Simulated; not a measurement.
# As2Mn2O6N, a composed functional: a self-consistent calculation at fixed positions

Program: an electronic-structure code (development build), plane waves with its own PAW datasets. The cell is a crystal's, with a point defect. It was generated, and needn't be a real material.

## Input

Lengths are in Å, energies in eV and positions fractional. Keys for the starting density, mixing and convergence are left out.

```yaml
crystal:
  lattice:
    - [3.217161, 4.292785, -0.038911]
    - [3.448441, -4.470955, -0.029147]
    - [1.091968, -0.022704, -4.780579]
  atoms:
    - { symbol: As, position: [0.778994, 0.76623, 0.416293] }
    - { symbol: As, position: [0.230822, 0.26319, 0.609279] }
    - { symbol: Mn, position: [0.692336, 0.288934, 0.020423] }
    - { symbol: Mn, position: [0.256627, 0.678355, 0.981618] }
    - { symbol: O, position: [0.623812, 0.58603, 0.677267] }
    - { symbol: O, position: [0.430365, 0.361532, 0.288079] }
    - { symbol: O, position: [0.992117, 0.996638, 0.528946] }
    - { symbol: "N", position: [0.607208, 0.920243, 0.246966] }
    - { symbol: O, position: [0.051334, 0.371096, 0.815946] }
    - { symbol: O, position: [0.354176, 0.054875, 0.788375] }
    - { symbol: O, position: [0.932156, 0.580628, 0.231054] }
kpoints:
  mp_grid: { grid: [4, 4, 4], shift: [0.0, 0.0, 0.0] }
magnetization:
  spin_polarized: false
scf:
  occupations: { method: tetrahedron }
  lower_state_search: "off"
hamiltonian:
  pseudopotentials: { kind: paw }
  xc:
    exchange: { pbe: { weight: 1.0, kappa: 1.182, mu: 0.1227 } }
    correlation: pbesol
basis:
  ecutwfc: 420
```

## Result

- Free energy: -21099.9135 eV per cell, -1918.1740 eV per atom (its zero depends on the PAW datasets)
- Valence electrons: 101
- k-points at the start of the run: 36
- Spin: not polarised

Electrons near each atom are the smooth valence density's integral over a sphere (radii in Å: As 1.40, Mn 1.40, O 0.95, N 1.02). The spheres may overlap, only waves up to 11 Å⁻¹ are summed, and the values aren't ionic charges.

| Atom | Electrons |
|---|---|
| As 1 | 17.47 |
| As 2 | 16.67 |
| Mn 3 | 14.44 |
| Mn 4 | 14.32 |
| O 5 | 6.02 |
| O 6 | 5.74 |
| O 7 | 5.85 |
| N 8 | 4.92 |
| O 9 | 5.89 |
| O 10 | 5.71 |
| O 11 | 5.72 |

Long-wave Fourier components of the smooth valence density, as its integral over the cell times exp(-iG·r), in electrons:

| h k l | d, Å | Re | Im |
|---|---|---|---|
| 0 1 0 | 5.342 | -10.6 | -3.15 |
| 1 0 0 | 5.081 | -1.45 | -0.11 |
| 0 0 1 | 4.769 | 0.16 | 2.35 |
| 1 -1 0 | 4.377 | 9.06 | -3.60 |
| 0 1 1 | 3.950 | 2.15 | -2.63 |
| 1 0 1 | 3.849 | 12.0 | -1.86 |
| 0 1 -1 | 3.263 | -22.4 | -4.43 |
| 1 1 0 | 3.238 | -8.71 | 4.64 |
| 1 -1 1 | 3.230 | -47.5 | 2.25 |
| 1 -1 -1 | 3.220 | -39.8 | -3.89 |
| 1 0 -1 | 3.196 | -25.3 | -6.16 |
| 1 1 1 | 3.026 | 41.6 | 1.97 |
| 1 -2 0 | 2.714 | 11.3 | 0.92 |
| 0 2 0 | 2.671 | -20.1 | 1.41 |

This state isn't known to be the ground state.
